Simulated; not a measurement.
# Sr2MoMgO6, PBE: a self-consistent calculation at fixed positions

Program: an electronic-structure code (development build), plane waves with its own PAW datasets. The cell is disordered. It was generated, and needn't be a real material.

## Input

Lengths are in Å, energies in eV and positions fractional. Keys for the starting density, mixing and convergence are left out.

```yaml
crystal:
  lattice:
    - [4.793145, -0.803204, -0.049391]
    - [0.409989, 4.919481, 0.498558]
    - [-0.298151, 0.06857, 5.60762]
  atoms:
    - { symbol: Sr, position: [0.355841, 0.611451, 0.38152] }
    - { symbol: Sr, position: [0.922279, 0.065773, 0.462106] }
    - { symbol: Mo, position: [0.090557, 0.602536, 0.877966] }
    - { symbol: Mg, position: [0.637196, 0.852785, 0.95072] }
    - { symbol: O, position: [0.849349, 0.619015, 0.282813] }
    - { symbol: O, position: [0.502092, 0.479807, 0.805228] }
    - { symbol: O, position: [0.753904, 0.273243, 0.869382] }
    - { symbol: O, position: [0.253373, 0.129833, 0.835046] }
    - { symbol: O, position: [0.676469, 0.362258, 0.144619] }
    - { symbol: O, position: [0.507645, 0.205276, 0.642163] }
kpoints:
  mp_grid: { grid: [4, 4, 3], shift: [0.5, 0.5, 0.5] }
magnetization:
  spin_polarized: false
scf:
  occupations: { method: fermi_dirac }
  lower_state_search: "off"
hamiltonian:
  pseudopotentials: { kind: paw }
  xc: pbe
basis:
  ecutwfc: 420
```

## Result

- Free energy: -17355.7640 eV per cell, -1735.5764 eV per atom (its zero depends on the PAW datasets)
- Energy extrapolated to zero smearing: -17355.6287 eV per cell
- Valence electrons: 80
- k-points at the start of the run: 24
- Spin: not polarised

Electrons near each atom are the smooth valence density's integral over a sphere (radii in Å: Sr 1.40, Mo 1.40, Mg 1.40, O 0.95). The spheres may overlap, only waves up to 11 Å⁻¹ are summed, and the values aren't ionic charges.

| Atom | Electrons |
|---|---|
| Sr 1 | 8.26 |
| Sr 2 | 8.17 |
| Mo 3 | 12.48 |
| Mg 4 | 9.26 |
| O 5 | 5.58 |
| O 6 | 5.62 |
| O 7 | 5.60 |
| O 8 | 5.44 |
| O 9 | 5.52 |
| O 10 | 5.58 |

Long-wave Fourier components of the smooth valence density, as its integral over the cell times exp(-iG·r), in electrons:

| h k l | d, Å | Re | Im |
|---|---|---|---|
| 0 0 1 | 5.574 | 10.8 | 12.2 |
| 0 1 0 | 4.918 | -11.0 | -0.18 |
| 1 0 0 | 4.836 | -4.24 | 7.63 |
| 0 1 1 | 3.893 | 1.91 | 7.25 |
| 1 0 -1 | 3.759 | -9.09 | 9.33 |
| 1 -1 0 | 3.589 | -3.41 | -1.60 |
| 1 0 1 | 3.555 | 4.91 | 0.74 |
| 0 1 -1 | 3.512 | -11.9 | 0.86 |
| 1 1 0 | 3.322 | 4.62 | 8.21 |
| 1 -1 -1 | 3.192 | -9.08 | 0.17 |
| 1 1 1 | 2.894 | -15.4 | -4.84 |
| 1 -1 1 | 2.869 | -5.11 | -3.21 |
| 1 1 -1 | 2.816 | -3.01 | 2.09 |
| 0 0 2 | 2.787 | -1.19 | 21.1 |

This state isn't known to be the ground state.
